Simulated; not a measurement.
# Y7Co6, LDA: a self-consistent calculation at fixed positions

Program: an electronic-structure code (development build), plane waves with its own PAW datasets. The system is an isolated atom, molecule or cluster in a periodic box.

## Input

Lengths are in Å, energies in eV and positions fractional. Keys for the starting density, mixing and convergence are left out.

```yaml
crystal:
  lattice:
    - [15.32141, 0.0, 0.0]
    - [0.0, 14.134106, 0.0]
    - [0.0, 0.0, 16.927088]
  atoms:
    - { symbol: "Y", position: [0.636950335, 0.622352205, 0.349233159] }
    - { symbol: Co, position: [0.662026212, 0.515495831, 0.469744868], spin: 3 }
    - { symbol: "Y", position: [0.681253954, 0.654478406, 0.558030083] }
    - { symbol: "Y", position: [0.449056533, 0.469114678, 0.288510288] }
    - { symbol: Co, position: [0.481282983, 0.60618779, 0.375514218], spin: 3 }
    - { symbol: Co, position: [0.490870687, 0.365352673, 0.399615426], spin: 3 }
    - { symbol: "Y", position: [0.505643705, 0.496575767, 0.497490895] }
    - { symbol: Co, position: [0.519154758, 0.645528586, 0.588161044], spin: 3 }
    - { symbol: Co, position: [0.5275377, 0.389741401, 0.610149797], spin: 3 }
    - { symbol: "Y", position: [0.537485518, 0.534680199, 0.711489712] }
    - { symbol: "Y", position: [0.318746046, 0.345521594, 0.425286573] }
    - { symbol: Co, position: [0.334719885, 0.477406622, 0.526458159], spin: 3 }
    - { symbol: "Y", position: [0.361760086, 0.366522332, 0.639145329] }
kpoints:
  mp_grid: { grid: [1, 1, 1], shift: [0.0, 0.0, 0.0] }
magnetization:
  spin_polarized: true
scf:
  occupations: { method: cold, width: 0.0207 }
hamiltonian:
  pseudopotentials: { kind: paw }
  xc: lda
basis:
  ecutwfc: 420
```

## Result

- Free energy: -56569.8045 eV per cell, -4351.5234 eV per atom (its zero depends on the PAW datasets)
- Energy extrapolated to zero smearing: -56569.8045 eV per cell
- Valence electrons: 179
- k-points at the start of the run: 1
- Spin: collinear
- Total spin moment of the cell: about 3.0 μB

Electrons near each atom are the smooth valence density's integral over a sphere (radii in Å: Y 1.40, Co 1.39). The spheres may overlap, only waves up to 11 Å⁻¹ are summed, and the values aren't ionic charges. The spin moments are the program's own, from other spheres that don't overlap.

| Atom | Electrons | Spin moment, μB |
|---|---|---|
| Y 1 | 9.01 | -0.04 |
| Co 2 | 16.57 | 0.40 |
| Y 3 | 9.01 | -0.05 |
| Y 4 | 9.04 | -0.05 |
| Co 5 | 16.57 | 0.35 |
| Co 6 | 16.50 | 0.54 |
| Y 7 | 9.38 | -0.02 |
| Co 8 | 16.44 | 0.59 |
| Co 9 | 16.47 | 0.58 |
| Y 10 | 8.88 | -0.07 |
| Y 11 | 8.93 | -0.06 |
| Co 12 | 16.47 | 0.48 |
| Y 13 | 8.96 | -0.06 |

Long-wave Fourier components of the smooth valence density, as its integral over the cell times exp(-iG·r), in electrons:

| h k l | d, Å | Re | Im |
|---|---|---|---|
| 0 0 1 | 16.927 | -135 | -4.26 |
| 1 0 0 | 15.321 | -138 | 1.25 |
| 0 1 0 | 14.134 | -138 | -0.85 |
| 1 0 1 | 11.359 | 99.7 | 1.65 |
| 1 0 -1 | 11.359 | 101 | -4.86 |
| 0 1 1 | 10.849 | 105 | 5.08 |
| 0 1 -1 | 10.849 | 102 | -3.11 |
| 1 1 0 | 10.389 | 77.1 | -0.86 |
| 1 -1 0 | 10.389 | 136 | -1.17 |
| 1 1 1 | 8.854 | -54.9 | -1.90 |
| 1 1 -1 | 8.854 | -52.4 | 3.43 |
| 1 -1 1 | 8.854 | -99.6 | -2.04 |
| 1 -1 -1 | 8.854 | -99.9 | 5.52 |
| 0 0 2 | 8.463 | 47.3 | 3.32 |

This state isn't known to be the ground state.
